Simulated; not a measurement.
# Sc2Au2, r2SCAN: a self-consistent calculation at fixed positions

Program: an electronic-structure code (development build), plane waves with its own PAW datasets. The cell is disordered. It was generated, and needn't be a real material.

## Input

Lengths are in Å, energies in eV and positions fractional. Keys for the starting density, mixing and convergence are left out.

```yaml
crystal:
  lattice:
    - [4.345645, 0.061875, 1.315131]
    - [-0.473044, 4.276669, 0.187255]
    - [-0.424752, -0.366142, 4.335732]
  atoms:
    - { symbol: Sc, position: [0.985932, 0.812522, 0.344406] }
    - { symbol: Sc, position: [0.208639, 0.240306, 0.811731] }
    - { symbol: Au, position: [0.622153, 0.283113, 0.252226] }
    - { symbol: Au, position: [0.550616, 0.769593, 0.950671] }
kpoints:
  mp_grid: { grid: [4, 4, 4], shift: [0.5, 0.5, 0.5] }
magnetization:
  spin_polarized: false
scf:
  occupations: { method: fermi_dirac, width: 0.132 }
  lower_state_search: "off"
hamiltonian:
  pseudopotentials: { kind: paw }
  xc: r2scan
basis:
  ecutwfc: 500
```

## Result

- Free energy: -30609.7994 eV per cell, -7652.4499 eV per atom (its zero depends on the PAW datasets)
- Energy extrapolated to zero smearing: -30609.7053 eV per cell
- Valence electrons: 60
- k-points at the start of the run: 32
- Spin: not polarised

Electrons near each atom are the smooth valence density's integral over a sphere (radii in Å: Sc 1.40, Au 1.40). The spheres may overlap, only waves up to 11 Å⁻¹ are summed, and the values aren't ionic charges.

| Atom | Electrons |
|---|---|
| Sc 1 | 9.50 |
| Sc 2 | 9.50 |
| Au 3 | 18.10 |
| Au 4 | 18.10 |

Long-wave Fourier components of the smooth valence density, as its integral over the cell times exp(-iG·r), in electrons:

| h k l | d, Å | Re | Im |
|---|---|---|---|
| 1 0 0 | 4.443 | -15.0 | 8.02 |
| 0 1 0 | 4.293 | 2.31 | -0.38 |
| 0 0 1 | 4.289 | 12.5 | -9.57 |
| 1 0 1 | 3.432 | -0.24 | 2.22 |
| 1 -1 0 | 3.209 | 5.34 | -2.90 |
| 0 1 -1 | 3.056 | 4.82 | 4.55 |
| 0 1 1 | 3.013 | -4.32 | 6.99 |
| 1 1 0 | 2.978 | 0.65 | -0.03 |
| 1 0 -1 | 2.827 | -25.0 | -0.55 |
| 1 -1 1 | 2.776 | -15.1 | 23.0 |
| 1 1 1 | 2.594 | 7.24 | -28.1 |
| 1 -1 -1 | 2.404 | 17.5 | 3.51 |
| 1 1 -1 | 2.321 | -18.8 | 3.09 |
| 2 0 0 | 2.221 | 7.41 | -14.5 |

This state isn't known to be the ground state.
